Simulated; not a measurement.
# UPb3, PBE: a self-consistent calculation at fixed positions

Program: an electronic-structure code (development build), plane waves with its own PAW datasets. The cell matches entry 1522379 of the Crystallography Open Database, at 1.036 times its volume per atom.

## Input

Lengths are in Å, energies in eV and positions fractional. Keys for the starting density, mixing and convergence are left out.

```yaml
crystal:
  lattice:
    - [4.848161, 0.0, 0.0]
    - [0.0, 4.848161, 0.0]
    - [0.0, 0.0, 4.848161]
  atoms:
    - { symbol: U, position: [0.0, 0.0, 0.0] }
    - { symbol: Pb, position: [0.0, 0.5, 0.5] }
    - { symbol: Pb, position: [0.5, 0.0, 0.5] }
    - { symbol: Pb, position: [0.5, 0.5, 0.0] }
kpoints:
  mp_grid: { grid: [4, 4, 4], shift: [0.5, 0.5, 0.5] }
magnetization:
  spin_polarized: false
scf:
  occupations: { method: fermi_dirac }
  lower_state_search: "off"
hamiltonian:
  pseudopotentials: { kind: paw }
  xc: pbe
basis:
  ecutwfc: 420
```

## Result

- Free energy: -49809.1043 eV per cell, -12452.2761 eV per atom (its zero depends on the PAW datasets)
- Energy extrapolated to zero smearing: -49808.9537 eV per cell
- Valence electrons: 56
- k-points at the start of the run: 4
- Spin: not polarised

Electrons near each atom are the smooth valence density's integral over a sphere (radii in Å: U 1.40, Pb 1.40). The spheres may overlap, only waves up to 11 Å⁻¹ are summed, and the values aren't ionic charges.

| Atom | Electrons |
|---|---|
| U 1 | 10.81 |
| Pb 2 | 12.08 |
| Pb 3 | 12.08 |
| Pb 4 | 12.08 |

Long-wave Fourier components of the smooth valence density, as the integral over the cell of the density times exp(-iG·r), in electrons:

| h k l | d, Å | Re | Im |
|---|---|---|---|
| 0 0 1 | 4.848 | -1.26 | 0.00 |
| 0 1 0 | 4.848 | -1.26 | 0.00 |
| 1 0 0 | 4.848 | -1.26 | 0.00 |
| 0 1 1 | 3.428 | -1.96 | 0.00 |
| 0 1 -1 | 3.428 | -1.96 | 0.00 |
| 1 0 1 | 3.428 | -1.96 | 0.00 |
| 1 0 -1 | 3.428 | -1.96 | 0.00 |
| 1 1 0 | 3.428 | -1.96 | 0.00 |
| 1 -1 0 | 3.428 | -1.96 | 0.00 |
| 1 1 1 | 2.799 | 25.6 | 0.00 |
| 1 1 -1 | 2.799 | 25.6 | 0.00 |
| 1 -1 1 | 2.799 | 25.6 | 0.00 |
| 1 -1 -1 | 2.799 | 25.6 | 0.00 |
| 0 0 2 | 2.424 | 20.9 | 0.00 |

This state isn't known to be the ground state.
